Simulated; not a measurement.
# WCu2S4, PBE: a self-consistent calculation at fixed positions

Program: an electronic-structure code (development build), plane waves with its own PAW datasets. The cell is strained, with displaced atoms. It was generated, and needn't be a real material.

## Input

Lengths are in Å, energies in eV and positions fractional. Keys for the starting density, mixing and convergence are left out.

```yaml
crystal:
  lattice:
    - [-0.034478, 5.485894, 0.071452]
    - [5.373288, -0.034478, 0.106125]
    - [2.57127, 2.659636, -4.924154]
  atoms:
    - { symbol: W, position: [0.002467, 0.992333, 0.004692] }
    - { symbol: Cu, position: [0.004187, 0.502101, 0.999595] }
    - { symbol: Cu, position: [0.500483, 0.000187, 0.996937] }
    - { symbol: S, position: [0.362281, 0.353056, 0.760515] }
    - { symbol: S, position: [0.646981, 0.118977, 0.237189] }
    - { symbol: S, position: [0.880342, 0.875193, 0.762491] }
    - { symbol: S, position: [0.126078, 0.648675, 0.224631] }
kpoints:
  mp_grid: { grid: [4, 4, 4], shift: [0.5, 0.0, 0.0] }
magnetization:
  spin_polarized: false
scf:
  occupations: { method: fermi_dirac }
  lower_state_search: "off"
hamiltonian:
  pseudopotentials: { kind: paw }
  xc: pbe
basis:
  ecutwfc: 420
```

## Result

- Free energy: -27246.0185 eV per cell, -3892.2884 eV per atom (its zero depends on the PAW datasets)
- Energy extrapolated to zero smearing: -27246.0183 eV per cell
- Valence electrons: 76
- k-points at the start of the run: 32
- Spin: not polarised

Electrons near each atom are the smooth valence density's integral over a sphere (radii in Å: W 1.40, Cu 1.40, S 1.32). The spheres may overlap, only waves up to 11 Å⁻¹ are summed, and the values aren't ionic charges.

| Atom | Electrons |
|---|---|
| W 1 | 13.20 |
| Cu 2 | 19.10 |
| Cu 3 | 19.03 |
| S 4 | 5.52 |
| S 5 | 5.58 |
| S 6 | 5.61 |
| S 7 | 5.73 |

Long-wave Fourier components of the smooth valence density, as its integral over the cell times exp(-iG·r), in electrons:

| h k l | d, Å | Re | Im |
|---|---|---|---|
| 0 0 1 | 5.009 | 46.5 | 0.11 |
| 1 0 0 | 4.865 | 11.4 | -0.53 |
| 0 1 0 | 4.813 | 11.6 | 0.84 |
| 1 0 1 | 4.757 | 11.6 | -1.39 |
| 0 1 1 | 4.657 | 11.2 | 0.82 |
| 1 -1 0 | 3.863 | -22.6 | -0.57 |
| 1 1 1 | 3.811 | -22.5 | 0.20 |
| 1 1 0 | 3.103 | -21.7 | 11.9 |
| 1 -1 1 | 3.073 | -21.8 | 9.89 |
| 1 -1 -1 | 3.045 | -22.4 | -10.4 |
| 1 1 2 | 2.967 | -21.4 | -10.3 |
| 0 1 -1 | 2.887 | 6.36 | 0.77 |
| 1 0 -1 | 2.886 | 6.71 | -0.07 |
| 1 0 2 | 2.819 | 6.11 | -1.63 |

This state isn't known to be the ground state.
